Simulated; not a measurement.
# SeS3Yb2, PBE: a self-consistent calculation at fixed positions

Program: an electronic-structure code (development build), plane waves with its own PAW datasets. The cell is a crystal's, with a point defect. It was generated, and needn't be a real material.

## Input

Lengths are in Å, energies in eV and positions fractional. Keys for the starting density, mixing and convergence are left out.

```yaml
crystal:
  lattice:
    - [3.900895, 0.106766, -0.032186]
    - [0.106766, 3.875584, -0.046018]
    - [-0.064899, -0.092791, 8.03779]
  atoms:
    - { symbol: Se, position: [0.978121, 0.054465, 0.024771] }
    - { symbol: S, position: [0.483343, 0.528735, 0.999815] }
    - { symbol: S, position: [0.460052, 0.92062, 0.660199] }
    - { symbol: S, position: [0.018434, 0.463227, 0.34614] }
    - { symbol: Yb, position: [0.557358, 0.009695, 0.242466] }
    - { symbol: Yb, position: [0.959741, 0.488196, 0.752219] }
kpoints:
  mp_grid: { grid: [5, 5, 3], shift: [0.5, 0.0, 0.0] }
magnetization:
  spin_polarized: false
scf:
  occupations: { method: fermi_dirac }
  lower_state_search: "off"
hamiltonian:
  pseudopotentials: { kind: paw }
  xc: pbe
basis:
  ecutwfc: 420
```

## Result

- Free energy: -35771.8264 eV per cell, -5961.9711 eV per atom (its zero depends on the PAW datasets)
- Energy extrapolated to zero smearing: -35771.6776 eV per cell
- Valence electrons: 82
- k-points at the start of the run: 38
- Spin: not polarised

Electrons near each atom are the smooth valence density's integral over a sphere (radii in Å: Se 1.40, S 1.32, Yb 1.40). The spheres may overlap, only waves up to 11 Å⁻¹ are summed, and the values aren't ionic charges.

| Atom | Electrons |
|---|---|
| Se 1 | 15.18 |
| S 2 | 5.33 |
| S 3 | 5.31 |
| S 4 | 5.29 |
| Yb 5 | 22.23 |
| Yb 6 | 22.06 |

Long-wave Fourier components of the smooth valence density, as its integral over the cell times exp(-iG·r), in electrons:

| h k l | d, Å | Re | Im |
|---|---|---|---|
| 0 0 1 | 8.035 | 15.5 | -2.18 |
| 0 0 2 | 4.018 | -25.0 | -5.02 |
| 1 0 0 | 3.896 | 9.38 | 11.2 |
| 0 1 0 | 3.870 | 7.84 | -5.08 |
| 1 0 -1 | 3.527 | 5.18 | -24.3 |
| 0 1 -1 | 3.518 | 11.2 | 28.3 |
| 1 0 1 | 3.485 | 10.1 | 28.8 |
| 0 1 1 | 3.456 | 6.35 | -35.7 |
| 1 1 0 | 2.824 | -20.8 | -2.79 |
| 0 1 -2 | 2.820 | 6.54 | 7.99 |
| 1 0 -2 | 2.819 | 6.48 | -11.1 |
| 1 0 2 | 2.776 | 7.65 | -5.02 |
| 0 1 2 | 2.756 | 7.46 | -9.90 |
| 1 1 -1 | 2.688 | 1.05 | 0.63 |

This state isn't known to be the ground state.
